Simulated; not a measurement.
# Cu2Al2S4, PBE: a self-consistent calculation at fixed positions

Program: an electronic-structure code (development build), plane waves with its own PAW datasets. The cell is strained, with displaced atoms. It was generated, and needn't be a real material.

## Input

Lengths are in Å, energies in eV and positions fractional. Keys for the starting density, mixing and convergence are left out.

```yaml
crystal:
  lattice:
    - [-0.06857, 5.420481, -0.02003]
    - [5.300979, -0.06857, -0.020517]
    - [2.636293, 2.695566, -5.329842]
  atoms:
    - { symbol: Cu, position: [0.004043, 0.002429, 0.978327] }
    - { symbol: Cu, position: [0.761971, 0.241628, 0.507466] }
    - { symbol: Al, position: [0.514279, 0.485758, 0.012811] }
    - { symbol: Al, position: [0.260016, 0.773359, 0.478841] }
    - { symbol: S, position: [0.430026, 0.391001, 0.738191] }
    - { symbol: S, position: [0.622803, 0.089443, 0.221296] }
    - { symbol: S, position: [0.890484, 0.844893, 0.729442] }
    - { symbol: S, position: [0.122662, 0.631172, 0.244885] }
kpoints:
  mp_grid: { grid: [4, 4, 4], shift: [0.0, 0.5, 0.5] }
magnetization:
  spin_polarized: false
scf:
  occupations: { method: fermi_dirac }
  lower_state_search: "off"
hamiltonian:
  pseudopotentials: { kind: paw }
  xc: pbe
basis:
  ecutwfc: 420
```

## Result

- Free energy: -17939.1240 eV per cell, -2242.3905 eV per atom (its zero depends on the PAW datasets)
- Energy extrapolated to zero smearing: -17939.1240 eV per cell
- Valence electrons: 68
- k-points at the start of the run: 32
- Spin: not polarised

Electrons near each atom are the smooth valence density's integral over a sphere (radii in Å: Cu 1.40, Al 1.40, S 1.32). The spheres may overlap, only waves up to 11 Å⁻¹ are summed, and the values aren't ionic charges.

| Atom | Electrons |
|---|---|
| Cu 1 | 18.65 |
| Cu 2 | 18.68 |
| Al 3 | 2.44 |
| Al 4 | 2.62 |
| S 5 | 5.49 |
| S 6 | 5.63 |
| S 7 | 5.59 |
| S 8 | 5.47 |

Long-wave Fourier components of the smooth valence density, as the integral over the cell of the density times exp(-iG·r), in electrons:

| h k l | d, Å | Re | Im |
|---|---|---|---|
| 0 0 1 | 5.309 | -0.10 | 2.87 |
| 1 0 1 | 4.842 | 11.6 | -13.7 |
| 1 0 0 | 4.812 | 16.0 | 16.0 |
| 0 1 1 | 4.757 | 15.8 | 15.2 |
| 0 1 0 | 4.727 | 16.3 | -14.1 |
| 1 -1 0 | 3.838 | -0.11 | 0.23 |
| 1 1 1 | 3.741 | -0.01 | 4.65 |
| 1 -1 -1 | 3.111 | 27.4 | -14.2 |
| 1 -1 1 | 3.110 | 31.1 | 10.5 |
| 1 1 2 | 3.074 | 31.7 | -8.62 |
| 1 1 0 | 3.043 | 30.6 | 9.48 |
| 1 0 2 | 2.974 | 17.3 | 17.5 |
| 0 1 2 | 2.954 | 13.2 | -12.2 |
| 1 0 -1 | 2.953 | 13.8 | -16.0 |

This state isn't known to be the ground state.
